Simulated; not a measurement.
# Rb2Pr2S4, r2SCAN: a self-consistent calculation at fixed positions

Program: an electronic-structure code (development build), plane waves with its own PAW datasets. The cell is a known structure type with other elements put in, at an estimated volume. It was generated, and needn't be a real material.

## Input

Lengths are in Å, energies in eV and positions fractional. Keys for the starting density, mixing and convergence are left out.

```yaml
crystal:
  lattice:
    - [1.98950986, 1.1486475, 7.8460441]
    - [-1.98950986, 3.44593246, 0.0]
    - [1.98950986, 5.74321742, -7.8460441]
  atoms:
    - { symbol: Rb, position: [0.0, 0.0, 0.0] }
    - { symbol: Rb, position: [0.5, 0.0, 0.5] }
    - { symbol: Pr, position: [0.0, 0.5, 0.5], spin: 2.0 }
    - { symbol: Pr, position: [0.5, 0.5, 0.0], spin: -2.0 }
    - { symbol: S, position: [0.45622, 0.22811, 0.77189] }
    - { symbol: S, position: [0.95622, 0.22811, 0.27189] }
    - { symbol: S, position: [0.04378, 0.77189, 0.72811] }
    - { symbol: S, position: [0.54378, 0.77189, 0.22811] }
kpoints:
  mp_grid: { grid: [3, 5, 3], shift: [0.0, 0.0, 0.0] }
magnetization:
  spin_polarized: true
scf:
  occupations: { method: fermi_dirac }
hamiltonian:
  pseudopotentials: { kind: paw }
  xc: r2scan
total_charge: 2
basis:
  ecutwfc: 500
```

## Result

- Free energy: -24107.5191 eV per cell, -3013.4399 eV per atom (its zero depends on the PAW datasets)
- Energy extrapolated to zero smearing: -24107.5114 eV per cell
- Valence electrons: 66
- k-points at the start of the run: 23
- Spin: collinear
- Total spin moment of the cell: about 0.0 μB

Electrons near each atom are the smooth valence density's integral over a sphere (radii in Å: Rb 1.40, Pr 1.40, S 1.32). The spheres may overlap, only waves up to 11 Å⁻¹ are summed, and the values aren't ionic charges. The spin moments are the program's own, from other spheres that don't overlap.

| Atom | Electrons | Spin moment, μB |
|---|---|---|
| Rb 1 | 7.43 | -0.01 |
| Rb 2 | 7.43 | 0.01 |
| Pr 3 | 10.32 | 1.48 |
| Pr 4 | 10.32 | -1.48 |
| S 5 | 5.32 | 0.06 |
| S 6 | 5.32 | -0.06 |
| S 7 | 5.32 | -0.06 |
| S 8 | 5.32 | 0.06 |

Long-wave Fourier components of the smooth valence density, as its integral over the cell times exp(-iG·r), in electrons:

| h k l | d, Å | Re | Im |
|---|---|---|---|
| 1 0 -1 | 7.846 | -15.4 | 0.00 |
| 2 0 -2 | 3.923 | 15.8 | 0.00 |
| 1 0 1 | 3.410 | -1.36 | 0.00 |
| 0 1 0 | 3.410 | -1.36 | 0.00 |
| 0 1 2 | 3.410 | -1.36 | 0.00 |
| 1 1 1 | 3.307 | 9.99 | 0.00 |
| 1 -1 -1 | 3.307 | 9.99 | 0.00 |
| 0 0 2 | 3.307 | 9.99 | 0.00 |
| 2 0 0 | 2.974 | 28.1 | 0.00 |
| 1 1 -1 | 2.974 | 28.1 | 0.00 |
| 1 -1 -3 | 2.974 | 28.1 | 0.00 |
| 2 1 0 | 2.781 | 3.59 | 0.00 |
| 2 -1 -2 | 2.781 | 3.59 | 0.00 |
| 1 0 -3 | 2.781 | 3.59 | 0.00 |

This state isn't known to be the ground state. An open f shell has many self-consistent states, and a run often ends in a higher one.
